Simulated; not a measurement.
# H2Y2C, PBE: a self-consistent calculation at fixed positions

Program: an electronic-structure code (development build), plane waves with its own PAW datasets. The cell is strained, with displaced atoms. It was generated, and needn't be a real material.

## Input

Lengths are in Å, energies in eV and positions fractional. Keys for the starting density, mixing and convergence are left out.

```yaml
crystal:
  lattice:
    - [1.919187, 3.243704, 0.060503]
    - [-1.817808, 3.185172, 0.026738]
    - [0.055394, 0.082633, 6.126434]
  atoms:
    - { symbol: H, position: [0.306524, 0.352142, 0.647347] }
    - { symbol: H, position: [0.677314, 0.581842, 0.348869] }
    - { symbol: "Y", position: [0.401625, 0.384209, 0.235982] }
    - { symbol: "Y", position: [0.651282, 0.592614, 0.802674] }
    - { symbol: C, position: [0.020943, 0.879689, 0.001168] }
kpoints:
  mp_grid: { grid: [6, 6, 3], shift: [0.0, 0.5, 0.5] }
magnetization:
  spin_polarized: false
scf:
  occupations: { method: fermi_dirac, width: 0.0302 }
  lower_state_search: "off"
hamiltonian:
  pseudopotentials: { kind: paw }
  xc: pbe
basis:
  ecutwfc: 420
```

## Result

- Free energy: -7980.8754 eV per cell, -1596.1751 eV per atom (its zero depends on the PAW datasets)
- Energy extrapolated to zero smearing: -7980.8754 eV per cell
- Valence electrons: 28
- k-points at the start of the run: 54
- Spin: not polarised

Electrons near each atom are the smooth valence density's integral over a sphere (radii in Å: H 0.66, Y 1.40, C 1.06). The spheres may overlap, only waves up to 11 Å⁻¹ are summed, and the values aren't ionic charges.

| Atom | Electrons |
|---|---|
| H 1 | 0.66 |
| H 2 | 0.75 |
| Y 3 | 9.18 |
| Y 4 | 8.96 |
| C 5 | 3.71 |

Long-wave Fourier components of the smooth valence density, as its integral over the cell times exp(-iG·r), in electrons:

| h k l | d, Å | Re | Im |
|---|---|---|---|
| 0 0 1 | 6.124 | 6.31 | -0.50 |
| 1 0 0 | 3.274 | -6.04 | 0.94 |
| 1 1 0 | 3.212 | 3.16 | 1.38 |
| 0 1 0 | 3.186 | -8.21 | 0.92 |
| 0 0 2 | 3.062 | -7.52 | 2.32 |
| 1 0 1 | 2.922 | -4.30 | 2.17 |
| 1 1 1 | 2.877 | 10.9 | -0.90 |
| 1 0 -1 | 2.853 | 6.99 | -0.66 |
| 0 1 -1 | 2.829 | 5.75 | 2.43 |
| 0 1 1 | 2.825 | -4.34 | 2.31 |
| 1 1 -1 | 2.814 | -5.96 | 1.45 |
| 1 0 2 | 2.269 | 2.95 | -1.46 |
| 1 1 2 | 2.247 | 4.29 | 0.59 |
| 0 1 -2 | 2.210 | 8.35 | 3.36 |

This state isn't known to be the ground state.
